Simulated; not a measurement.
# NdCeCr2Ge6, a composed functional: a self-consistent calculation at fixed positions

Program: an electronic-structure code (development build), plane waves with its own PAW datasets. The cell is a crystal's, with a point defect. It was generated, and needn't be a real material.

## Input

Lengths are in Å, energies in eV and positions fractional. Keys for the starting density, mixing and convergence are left out.

```yaml
crystal:
  lattice:
    - [6.15591, -0.021364, 0.018561]
    - [-3.096456, 5.314578, -0.039467]
    - [0.01727, -0.032431, 5.565564]
  atoms:
    - { symbol: Nd, position: [0.345949, 0.663405, 0.726357] }
    - { symbol: Ce, position: [0.671568, 0.386929, 0.28992] }
    - { symbol: Cr, position: [0.919604, 0.976616, 0.029938] }
    - { symbol: Cr, position: [0.024619, 0.997949, 0.504668] }
    - { symbol: Ge, position: [0.164962, 0.417436, 0.286269] }
    - { symbol: Ge, position: [0.775522, 0.13192, 0.721226] }
    - { symbol: Ge, position: [0.650363, 0.838542, 0.277603] }
    - { symbol: Ge, position: [0.855359, 0.633229, 0.769257] }
    - { symbol: Ge, position: [0.162233, 0.803712, 0.258261] }
    - { symbol: Ge, position: [0.331312, 0.134267, 0.745735] }
kpoints:
  mp_grid: { grid: [4, 4, 3], shift: [0.0, 0.0, 0.0] }
magnetization:
  spin_polarized: false
scf:
  occupations: { method: methfessel_paxton, width: 0.0216 }
  lower_state_search: "off"
hamiltonian:
  pseudopotentials: { kind: paw }
  xc: { exchange: { slater: 0.71, rpbe: 0.29 }, correlation: pbe }
basis:
  ecutwfc: 420
```

## Result

- Free energy: -45493.3101 eV per cell, -4549.3310 eV per atom (its zero depends on the PAW datasets)
- Energy extrapolated to zero smearing: -45493.3103 eV per cell
- Valence electrons: 138
- k-points at the start of the run: 26
- Spin: not polarised

Electrons near each atom are the smooth valence density's integral over a sphere (radii in Å: Nd 1.40, Ce 1.40, Cr 1.40, Ge 1.40). The spheres may overlap, only waves up to 11 Å⁻¹ are summed, and the values aren't ionic charges.

| Atom | Electrons |
|---|---|
| Nd 1 | 11.63 |
| Ce 2 | 9.40 |
| Cr 3 | 14.05 |
| Cr 4 | 14.19 |
| Ge 5 | 13.10 |
| Ge 6 | 13.15 |
| Ge 7 | 13.62 |
| Ge 8 | 13.09 |
| Ge 9 | 13.27 |
| Ge 10 | 13.20 |

Long-wave Fourier components of the smooth valence density, as its integral over the cell times exp(-iG·r), in electrons:

| h k l | d, Å | Re | Im |
|---|---|---|---|
| 0 0 1 | 5.565 | -10.7 | 0.52 |
| 1 -1 0 | 5.340 | 12.6 | 3.64 |
| 1 0 0 | 5.308 | 21.5 | 2.87 |
| 0 1 0 | 5.303 | 20.3 | 12.3 |
| 1 -1 1 | 3.875 | 12.9 | -2.27 |
| 0 1 -1 | 3.862 | -11.1 | -2.84 |
| 1 0 -1 | 3.842 | 6.14 | 12.1 |
| 1 0 1 | 3.840 | -5.63 | 1.90 |
| 1 -1 -1 | 3.832 | -10.5 | 1.69 |
| 0 1 1 | 3.817 | 11.4 | 8.99 |
| 2 -1 0 | 3.078 | 5.90 | 0.79 |
| 1 -2 0 | 3.075 | 15.8 | 0.82 |
| 1 1 0 | 3.057 | 7.99 | 11.2 |
| 0 0 2 | 2.783 | -44.7 | 2.91 |

This state isn't known to be the ground state.
